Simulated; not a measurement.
# PrS6MoBa2, PBE: a self-consistent calculation at fixed positions

Program: an electronic-structure code (development build), plane waves with its own PAW datasets. The cell is a known structure type with other elements put in, then strained and with its atoms displaced. It was generated, and needn't be a real material.

## Input

Lengths are in Å, energies in eV and positions fractional. Keys for the starting density, mixing and convergence are left out.

```yaml
crystal:
  lattice:
    - [-0.034676, 6.917681, -0.004944]
    - [6.761913, -0.034676, -0.009267]
    - [3.370194, 3.44501, -4.857509]
  atoms:
    - { symbol: Pr, position: [0.50456, 0.50246, 0.994486] }
    - { symbol: S, position: [0.225322, 0.234879, 0.529244] }
    - { symbol: S, position: [0.77533, 0.76287, 0.467568] }
    - { symbol: Mo, position: [0.994844, 0.003933, 0.998968] }
    - { symbol: Ba, position: [0.736559, 0.248341, 0.509677] }
    - { symbol: Ba, position: [0.248337, 0.747475, 0.504094] }
    - { symbol: S, position: [0.228569, 0.222539, 0.997975] }
    - { symbol: S, position: [0.230836, 0.767631, 0.992972] }
    - { symbol: S, position: [0.764231, 0.767176, 0.987155] }
    - { symbol: S, position: [0.754507, 0.21593, 0.018554] }
kpoints:
  mp_grid: { grid: [3, 3, 4], shift: [0.5, 0.5, 0.5] }
magnetization:
  spin_polarized: false
scf:
  occupations: { method: fermi_dirac, width: 0.0154 }
  lower_state_search: "off"
hamiltonian:
  pseudopotentials: { kind: paw }
  xc: pbe
basis:
  ecutwfc: 420
```

## Result

- Free energy: -29215.2828 eV per cell, -2921.5283 eV per atom (its zero depends on the PAW datasets)
- Energy extrapolated to zero smearing: -29215.2783 eV per cell
- Valence electrons: 83
- k-points at the start of the run: 18
- Spin: not polarised

Electrons near each atom are the smooth valence density's integral over a sphere (radii in Å: Pr 1.40, S 1.32, Mo 1.40, Ba 1.40). The spheres may overlap, only waves up to 11 Å⁻¹ are summed, and the values aren't ionic charges.

| Atom | Electrons |
|---|---|
| Pr 1 | 10.71 |
| S 2 | 5.52 |
| S 3 | 5.54 |
| Mo 4 | 13.44 |
| Ba 5 | 7.32 |
| Ba 6 | 7.32 |
| S 7 | 5.59 |
| S 8 | 5.50 |
| S 9 | 5.55 |
| S 10 | 5.58 |

Long-wave Fourier components of the smooth valence density, as its integral over the cell times exp(-iG·r), in electrons:

| h k l | d, Å | Re | Im |
|---|---|---|---|
| 1 0 1 | 5.636 | 4.44 | 0.45 |
| 1 0 0 | 5.628 | 4.36 | 0.67 |
| 0 1 1 | 5.554 | 4.68 | -0.27 |
| 0 1 0 | 5.540 | 5.27 | 0.02 |
| 1 -1 0 | 4.860 | 16.6 | -0.05 |
| 0 0 1 | 4.850 | 16.4 | 0.95 |
| 1 1 1 | 4.811 | 16.5 | -0.36 |
| 2 0 1 | 3.459 | 17.6 | -0.02 |
| 1 -1 -1 | 3.435 | 17.5 | 0.34 |
| 1 -1 1 | 3.432 | 17.6 | 1.13 |
| 1 1 2 | 3.421 | 17.4 | -0.85 |
| 1 1 0 | 3.411 | 17.4 | 0.50 |
| 0 2 1 | 3.381 | 17.3 | -1.48 |
| 2 -1 1 | 2.946 | -0.15 | 0.79 |

This state isn't known to be the ground state.
